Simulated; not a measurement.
# Lu7Te2Au2, r2SCAN: a self-consistent calculation at fixed positions

Program: an electronic-structure code (development build), plane waves with its own PAW datasets. The cell is a known structure type with other elements put in, at an estimated volume. It was generated, and needn't be a real material.

## Input

Lengths are in Å, energies in eV and positions fractional. Keys for the starting density, mixing and convergence are left out.

```yaml
crystal:
  lattice:
    - [-1.962518, 7.675047, 4.77394]
    - [3.925036, 0.0, 0.0]
    - [1.962518, 7.675047, -4.77394]
  atoms:
    - { symbol: Lu, position: [0.0008, 0.0008, 0.9992] }
    - { symbol: Te, position: [0.2673, 0.7673, 0.7327] }
    - { symbol: Lu, position: [0.9094, 0.2657, 0.378] }
    - { symbol: Lu, position: [0.622, 0.2657, 0.0906] }
    - { symbol: Au, position: [0.696, 0.9325, 0.831] }
    - { symbol: Au, position: [0.169, 0.9325, 0.304] }
    - { symbol: Lu, position: [0.3102, 0.6267, 0.0568] }
    - { symbol: Lu, position: [0.9432, 0.6267, 0.6898] }
    - { symbol: Lu, position: [0.2868, 0.4172, 0.4524] }
    - { symbol: Lu, position: [0.5476, 0.4172, 0.7132] }
    - { symbol: Te, position: [0.6611, 0.6611, 0.3389] }
kpoints:
  mp_grid: { grid: [3, 5, 3], shift: [0.5, 0.5, 0.5] }
magnetization:
  spin_polarized: false
scf:
  occupations: { method: fermi_dirac }
  lower_state_search: "off"
hamiltonian:
  pseudopotentials: { kind: paw }
  xc: r2scan
basis:
  ecutwfc: 500
```

## Result

- Free energy: -143532.4439 eV per cell, -13048.4040 eV per atom (its zero depends on the PAW datasets)
- Energy extrapolated to zero smearing: -143532.3229 eV per cell
- Valence electrons: 245
- k-points at the start of the run: 16
- Spin: not polarised

Electrons near each atom are the smooth valence density's integral over a sphere (radii in Å: Lu 1.40, Te 1.40, Au 1.40). The spheres may overlap, only waves up to 11 Å⁻¹ are summed, and the values aren't ionic charges.

| Atom | Electrons |
|---|---|
| Lu 1 | 22.72 |
| Te 2 | 14.30 |
| Lu 3 | 22.79 |
| Lu 4 | 22.79 |
| Au 5 | 18.07 |
| Au 6 | 18.07 |
| Lu 7 | 22.85 |
| Lu 8 | 22.85 |
| Lu 9 | 22.85 |
| Lu 10 | 22.85 |
| Te 11 | 14.30 |

Long-wave Fourier components of the smooth valence density, as its integral over the cell times exp(-iG·r), in electrons:

| h k l | d, Å | Re | Im |
|---|---|---|---|
| 0 0 1 | 8.107 | 5.26 | 1.63 |
| 1 0 0 | 8.107 | 5.26 | -1.63 |
| 1 0 1 | 7.675 | -27.6 | 0.00 |
| 1 0 -1 | 4.774 | 2.96 | 17.1 |
| 1 0 2 | 4.510 | 2.36 | -1.68 |
| 2 0 1 | 4.510 | 2.36 | 1.68 |
| 0 0 2 | 4.054 | -7.25 | 7.08 |
| 2 0 0 | 4.054 | -7.25 | -7.08 |
| 2 0 2 | 3.837 | -8.36 | 0.00 |
| 0 1 1 | 3.803 | 8.42 | 0.00 |
| 1 -1 0 | 3.803 | 8.42 | 0.00 |
| 0 1 0 | 3.630 | -24.1 | 1.60 |
| 1 -1 -1 | 3.630 | -24.1 | 1.60 |
| 1 -1 1 | 3.282 | 10.8 | -0.64 |

This state isn't known to be the ground state.
